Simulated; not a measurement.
# Bi3H2, a composed functional: a self-consistent calculation at fixed positions

Program: an electronic-structure code (development build), plane waves with its own PAW datasets. The cell is a known structure type with other elements put in, at an estimated volume. It was generated, and needn't be a real material.

## Input

Lengths are in Å, energies in eV and positions fractional. Keys for the starting density, mixing and convergence are left out.

```yaml
crystal:
  lattice:
    - [-2.042224, 3.385907, 4.230582]
    - [4.084448, 0.0, 0.0]
    - [2.042224, 3.385907, -4.230582]
  atoms:
    - { symbol: Bi, position: [0.0, 0.0, 0.0] }
    - { symbol: Bi, position: [0.7032, 0.5, 0.7032] }
    - { symbol: Bi, position: [0.2968, 0.5, 0.2968] }
    - { symbol: H, position: [0.7245, 0.2245, 0.2755] }
    - { symbol: H, position: [0.2755, 0.7755, 0.7245] }
kpoints:
  mp_grid: { grid: [2, 3, 2], shift: [0, 0, 0] }
magnetization:
  spin_polarized: false
scf:
  occupations: { method: fermi_dirac }
hamiltonian:
  pseudopotentials: { kind: paw }
  xc: { preset: r2scan0, exx: 0.062 }
basis:
  ecutwfc: 500
```

## Result

The hybrid ran on the mesh above. Its free energy and density were then corrected to a 4×5×4 mesh, by adding the change that an r2SCAN run showed between the two meshes.

- Free energy: -37257.0921 eV per cell, -7451.4184 eV per atom (its zero depends on the PAW datasets)
- Valence electrons: 47
- k-points at the start of the run: 6
- Spin: not polarised

Electrons near each atom are the smooth valence density's integral over a sphere (radii in Å: Bi 1.40, H 0.66). The spheres may overlap, only waves up to 11 Å⁻¹ are summed, and the values aren't ionic charges.

| Atom | Electrons |
|---|---|
| Bi 1 | 12.94 |
| Bi 2 | 12.84 |
| Bi 3 | 12.84 |
| H 4 | 0.50 |
| H 5 | 0.50 |

Long-wave Fourier components of the smooth valence density, as its integral over the cell times exp(-iG·r), in electrons:

| h k l | d, Å | Re | Im |
|---|---|---|---|
| 0 0 1 | 5.287 | 4.68 | 0.00 |
| 1 0 0 | 5.287 | 4.68 | 0.00 |
| 1 0 -1 | 4.231 | 29.7 | 0.00 |
| 0 1 0 | 3.678 | -9.21 | 0.00 |
| 1 -1 -1 | 3.678 | -9.20 | 0.00 |
| 0 1 1 | 3.498 | 12.8 | 0.00 |
| 1 -1 0 | 3.498 | 12.8 | 0.00 |
| 1 0 1 | 3.386 | -4.27 | 0.00 |
| 0 1 -1 | 2.696 | 12.2 | 0.00 |
| 1 1 0 | 2.696 | 12.2 | 0.00 |
| 1 -1 -2 | 2.696 | 12.2 | 0.00 |
| 2 -1 -1 | 2.696 | 12.2 | 0.00 |
| 0 0 2 | 2.643 | -5.62 | 0.00 |
| 2 0 0 | 2.643 | -5.62 | 0.00 |

This state isn't known to be the ground state.
